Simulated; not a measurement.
# Ir4Ru4Si4, a composed functional: a self-consistent calculation at fixed positions

Program: an electronic-structure code (development build), plane waves with its own PAW datasets. The cell is a known structure type with other elements put in, then strained and with its atoms displaced. It was generated, and needn't be a real material.

## Input

Lengths are in Å, energies in eV and positions fractional. Keys for the starting density, mixing and convergence are left out.

```yaml
crystal:
  lattice:
    - [6.369341, 0.017542, -0.008643]
    - [0.010908, 3.961621, 0.001216]
    - [-0.009666, 0.002186, 7.12677]
  atoms:
    - { symbol: Ir, position: [0.338972, 0.241293, 0.441817] }
    - { symbol: Ir, position: [0.149146, 0.766374, 0.931] }
    - { symbol: Ir, position: [0.846852, 0.245333, 0.075457] }
    - { symbol: Ir, position: [0.655846, 0.722427, 0.555796] }
    - { symbol: Ru, position: [0.006584, 0.238952, 0.702009] }
    - { symbol: Ru, position: [0.502597, 0.759055, 0.190699] }
    - { symbol: Ru, position: [0.496401, 0.254795, 0.813468] }
    - { symbol: Ru, position: [0.011889, 0.737619, 0.316305] }
    - { symbol: Si, position: [0.195874, 0.242583, 0.102744] }
    - { symbol: Si, position: [0.314708, 0.739467, 0.615904] }
    - { symbol: Si, position: [0.713559, 0.240963, 0.40007] }
    - { symbol: Si, position: [0.80743, 0.734122, 0.889335] }
kpoints:
  mp_grid: { grid: [3, 5, 3], shift: [0.5, 0.5, 0.5] }
magnetization:
  spin_polarized: false
scf:
  occupations: { method: fermi_dirac }
  lower_state_search: "off"
hamiltonian:
  pseudopotentials: { kind: paw }
  xc: { exchange: { b88: 0.53, rpw86: 0.47 }, correlation: lda }
basis:
  ecutwfc: 420
```

## Result

- Free energy: -74782.6096 eV per cell, -6231.8841 eV per atom (its zero depends on the PAW datasets)
- Energy extrapolated to zero smearing: -74782.3689 eV per cell
- Valence electrons: 148
- k-points at the start of the run: 23
- Spin: not polarised

Electrons near each atom are the smooth valence density's integral over a sphere (radii in Å: Ir 1.40, Ru 1.40, Si 1.40). The spheres may overlap, only waves up to 11 Å⁻¹ are summed, and the values aren't ionic charges.

| Atom | Electrons |
|---|---|
| Ir 1 | 16.29 |
| Ir 2 | 16.48 |
| Ir 3 | 16.38 |
| Ir 4 | 16.46 |
| Ru 5 | 15.05 |
| Ru 6 | 14.94 |
| Ru 7 | 14.99 |
| Ru 8 | 14.99 |
| Si 9 | 4.19 |
| Si 10 | 4.27 |
| Si 11 | 4.13 |
| Si 12 | 4.14 |

Long-wave Fourier components of the smooth valence density, as its integral over the cell times exp(-iG·r), in electrons:

| h k l | d, Å | Re | Im |
|---|---|---|---|
| 0 0 1 | 7.127 | -0.40 | 0.04 |
| 1 0 0 | 6.369 | 1.28 | -1.64 |
| 1 0 -1 | 4.755 | 9.88 | 0.11 |
| 1 0 1 | 4.743 | 13.5 | 0.55 |
| 0 1 0 | 3.962 | 0.26 | -0.26 |
| 0 0 2 | 3.563 | 0.59 | 1.98 |
| 0 1 1 | 3.463 | 21.6 | -1.38 |
| 0 1 -1 | 3.462 | -16.0 | -0.95 |
| 1 1 0 | 3.372 | 0.73 | -3.05 |
| 1 -1 0 | 3.356 | 1.73 | -2.49 |
| 2 0 0 | 3.185 | 21.4 | -2.29 |
| 1 0 -2 | 3.113 | -22.5 | -0.94 |
| 1 0 2 | 3.106 | 19.1 | 2.14 |
| 1 1 -1 | 3.049 | 27.3 | -0.67 |

This state isn't known to be the ground state.
